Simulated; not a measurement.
# Co6Hf2, a composed functional: a self-consistent calculation at fixed positions

Program: an electronic-structure code (development build), plane waves with its own PAW datasets. The cell is a known structure type with other elements put in, then strained and with its atoms displaced. It was generated, and needn't be a real material.

## Input

Lengths are in Å, energies in eV and positions fractional. Keys for the starting density, mixing and convergence are left out.

```yaml
crystal:
  lattice:
    - [5.313308, 0.024101, -0.002745]
    - [-2.635782, 4.615147, 0.022505]
    - [-0.002227, 0.019793, 4.313668]
  atoms:
    - { symbol: Co, position: [0.862784, 0.708198, 0.252917] }
    - { symbol: Co, position: [0.130596, 0.805005, 0.740683] }
    - { symbol: Co, position: [0.328855, 0.140636, 0.217427] }
    - { symbol: Co, position: [0.207814, 0.348317, 0.723776] }
    - { symbol: Co, position: [0.81935, 0.16158, 0.301375] }
    - { symbol: Co, position: [0.654009, 0.800823, 0.723575] }
    - { symbol: Hf, position: [0.348981, 0.690184, 0.209713] }
    - { symbol: Hf, position: [0.694913, 0.365994, 0.697697] }
kpoints:
  mp_grid: { grid: [4, 4, 4], shift: [0.5, 0.0, 0.5] }
magnetization:
  spin_polarized: false
scf:
  occupations: { method: fermi_dirac }
  lower_state_search: "off"
hamiltonian:
  pseudopotentials: { kind: paw }
  xc:
    exchange: { pbe: { weight: 1.0, kappa: 0.465, mu: 0.1959 } }
    correlation: { pbe: { weight: 1.0, beta: 0.0844 } }
basis:
  ecutwfc: 420
```

## Result

- Free energy: -61983.0156 eV per cell, -7747.8769 eV per atom (its zero depends on the PAW datasets)
- Energy extrapolated to zero smearing: -61982.7874 eV per cell
- Valence electrons: 154
- k-points at the start of the run: 32
- Spin: not polarised

Electrons near each atom are the smooth valence density's integral over a sphere (radii in Å: Co 1.39, Hf 1.40). The spheres may overlap, only waves up to 11 Å⁻¹ are summed, and the values aren't ionic charges.

| Atom | Electrons |
|---|---|
| Co 1 | 17.00 |
| Co 2 | 17.01 |
| Co 3 | 16.87 |
| Co 4 | 16.84 |
| Co 5 | 16.97 |
| Co 6 | 17.04 |
| Hf 7 | 24.38 |
| Hf 8 | 24.47 |

Long-wave Fourier components of the smooth valence density, as its integral over the cell times exp(-iG·r), in electrons:

| h k l | d, Å | Re | Im |
|---|---|---|---|
| 0 1 0 | 4.627 | -7.81 | 10.2 |
| 1 0 0 | 4.626 | -5.41 | 1.49 |
| 1 -1 0 | 4.590 | -4.47 | -4.35 |
| 0 0 1 | 4.314 | -9.13 | 0.20 |
| 0 1 1 | 3.170 | 9.44 | -6.45 |
| 1 0 1 | 3.160 | -12.8 | -12.9 |
| 1 -1 -1 | 3.152 | -7.77 | -5.36 |
| 1 0 -1 | 3.149 | 5.45 | -16.3 |
| 0 1 -1 | 3.141 | -5.15 | 23.9 |
| 1 -1 1 | 3.135 | 10.0 | 6.45 |
| 1 1 0 | 2.678 | 8.36 | -0.20 |
| 1 -2 0 | 2.657 | 7.25 | -2.28 |
| 2 -1 0 | 2.657 | 7.71 | -12.4 |
| 0 2 0 | 2.313 | -48.4 | 2.14 |

This state isn't known to be the ground state.
